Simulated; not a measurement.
# Se6Ge2N2, r2SCAN: a self-consistent calculation at fixed positions

Program: an electronic-structure code (development build), plane waves with its own PAW datasets. The cell is a known structure type with other elements put in, at an estimated volume, with no exact symmetry. It was generated, and needn't be a real material.

## Input

Lengths are in Å, energies in eV and positions fractional. Keys for the starting density, mixing and convergence are left out.

```yaml
crystal:
  lattice:
    - [6.42250371, -0.00285935, 0.00404195]
    - [-0.00285935, 6.40372264, -0.00871555]
    - [0.00301677, -0.00650577, 4.7755016]
  atoms:
    - { symbol: Se, position: [0.190783, 0.696868, 0.066136] }
    - { symbol: Se, position: [0.697843, 0.793319, 0.934819] }
    - { symbol: Se, position: [0.793084, 0.291971, 0.068039] }
    - { symbol: Se, position: [0.27824, 0.189464, 0.939385] }
    - { symbol: Ge, position: [0.016232, 0.491207, 0.54488] }
    - { symbol: Ge, position: [0.486596, 0.009584, 0.465139] }
    - { symbol: Se, position: [0.982866, 0.999263, 0.508881] }
    - { symbol: Se, position: [0.48559, 0.491171, 0.473774] }
    - { symbol: "N", position: [0.985115, 0.98231, 0.994178] }
    - { symbol: "N", position: [0.496614, 0.502751, 0.995347] }
kpoints:
  mp_grid: { grid: [3, 3, 4], shift: [0.0, 0.0, 0.0] }
magnetization:
  spin_polarized: false
scf:
  occupations: { method: gaussian, width: 0.0115 }
  lower_state_search: "off"
hamiltonian:
  pseudopotentials: { kind: paw }
  xc: r2scan
basis:
  ecutwfc: 500
```

## Result

- Free energy: -42233.7757 eV per cell, -4223.3776 eV per atom (its zero depends on the PAW datasets)
- Energy extrapolated to zero smearing: -42233.7754 eV per cell
- Valence electrons: 134
- k-points at the start of the run: 19
- Spin: not polarised

Electrons near each atom are the smooth valence density's integral over a sphere (radii in Å: Se 1.40, Ge 1.40, N 1.02). The spheres may overlap, only waves up to 11 Å⁻¹ are summed, and the values aren't ionic charges.

| Atom | Electrons |
|---|---|
| Se 1 | 14.79 |
| Se 2 | 14.81 |
| Se 3 | 14.75 |
| Se 4 | 14.77 |
| Ge 5 | 12.36 |
| Ge 6 | 12.34 |
| Se 7 | 14.79 |
| Se 8 | 14.78 |
| N 9 | 4.55 |
| N 10 | 4.50 |

Long-wave Fourier components of the smooth valence density, as its integral over the cell times exp(-iG·r), in electrons:

| h k l | d, Å | Re | Im |
|---|---|---|---|
| 1 0 0 | 6.423 | 1.84 | -1.84 |
| 0 1 0 | 6.404 | 0.73 | -1.39 |
| 0 0 1 | 4.776 | 8.43 | -1.12 |
| 1 -1 0 | 4.537 | 7.56 | 2.10 |
| 1 1 0 | 4.533 | 6.66 | 2.95 |
| 1 0 1 | 3.834 | 1.46 | 4.21 |
| 0 1 -1 | 3.833 | 1.11 | -0.94 |
| 1 0 -1 | 3.830 | 1.47 | -0.79 |
| 0 1 1 | 3.823 | -0.50 | 5.73 |
| 1 -1 1 | 3.294 | -1.04 | 13.5 |
| 1 1 -1 | 3.289 | -2.00 | 14.3 |
| 1 1 1 | 3.286 | 1.39 | -21.6 |
| 1 -1 -1 | 3.284 | 1.38 | -16.8 |
| 2 0 0 | 3.211 | 10.9 | 0.10 |

This state isn't known to be the ground state.
